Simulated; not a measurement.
# Ge4Pd4Ir4, r2SCAN: a self-consistent calculation at fixed positions

Program: an electronic-structure code (development build), plane waves with its own PAW datasets. The cell is a known structure type with other elements put in, at an estimated volume. It was generated, and needn't be a real material.

## Input

Lengths are in Å, energies in eV and positions fractional. Keys for the starting density, mixing and convergence are left out.

```yaml
crystal:
  lattice:
    - [0.0, 4.754837, 3.589303]
    - [0.0, -4.754837, 3.589303]
    - [5.492105, 0.0, -3.589303]
  atoms:
    - { symbol: Ge, position: [0.698, 0.314, 0.966] }
    - { symbol: Ge, position: [0.348, 0.732, 0.034] }
    - { symbol: Ge, position: [0.482, 0.598, 0.534] }
    - { symbol: Ge, position: [0.064, 0.948, 0.466] }
    - { symbol: Pd, position: [0.8667, 0.53984, 0.73014] }
    - { symbol: Pd, position: [0.8097, 0.13656, 0.26986] }
    - { symbol: Pd, position: [0.88656, 0.0597, 0.76986] }
    - { symbol: Pd, position: [0.28984, 0.1167, 0.23014] }
    - { symbol: Ir, position: [0.64864, 0.6168, 0.26544] }
    - { symbol: Ir, position: [0.35136, 0.3832, 0.73456] }
    - { symbol: Ir, position: [0.1332, 0.60136, 0.23456] }
    - { symbol: Ir, position: [0.3668, 0.89864, 0.76544] }
kpoints:
  mp_grid: { grid: [4, 4, 4], shift: [0.0, 0.0, 0.5] }
magnetization:
  spin_polarized: false
scf:
  occupations: { method: gaussian, width: 0.0732 }
  lower_state_search: "off"
hamiltonian:
  pseudopotentials: { kind: paw }
  xc: r2scan
basis:
  ecutwfc: 500
```

## Result

- Free energy: -92950.6601 eV per cell, -7745.8883 eV per atom (its zero depends on the PAW datasets)
- Energy extrapolated to zero smearing: -92950.6549 eV per cell
- Valence electrons: 196
- k-points at the start of the run: 15
- Spin: not polarised

Electrons near each atom are the smooth valence density's integral over a sphere (radii in Å: Ge 1.40, Pd 1.40, Ir 1.40). The spheres may overlap, only waves up to 11 Å⁻¹ are summed, and the values aren't ionic charges.

| Atom | Electrons |
|---|---|
| Ge 1 | 14.10 |
| Ge 2 | 14.10 |
| Ge 3 | 14.10 |
| Ge 4 | 14.10 |
| Pd 5 | 17.35 |
| Pd 6 | 17.35 |
| Pd 7 | 17.35 |
| Pd 8 | 17.35 |
| Ir 9 | 16.36 |
| Ir 10 | 16.36 |
| Ir 11 | 16.36 |
| Ir 12 | 16.36 |

Long-wave Fourier components of the smooth valence density, as its integral over the cell times exp(-iG·r), in electrons:

| h k l | d, Å | Re | Im |
|---|---|---|---|
| 0 1 0 | 5.080 | -4.34 | 4.61 |
| 0 1 -1 | 5.080 | -4.61 | -4.34 |
| 1 0 0 | 5.080 | -4.61 | -4.34 |
| 1 0 -1 | 5.080 | -4.34 | 4.61 |
| 1 -1 1 | 3.595 | -32.2 | 0.00 |
| 1 -1 -1 | 3.595 | -32.2 | 0.00 |
| 0 1 1 | 3.085 | 0.02 | -12.3 |
| 0 1 -2 | 3.085 | -12.3 | -0.02 |
| 1 0 1 | 3.085 | -12.3 | -0.02 |
| 1 0 -2 | 3.085 | 0.02 | -12.3 |
| 1 1 0 | 3.005 | 34.9 | -15.9 |
| 1 1 -2 | 3.005 | 34.9 | -15.9 |
| 0 2 -1 | 2.865 | 19.8 | -10.7 |
| 2 0 -1 | 2.865 | 19.8 | -10.7 |

This state isn't known to be the ground state.
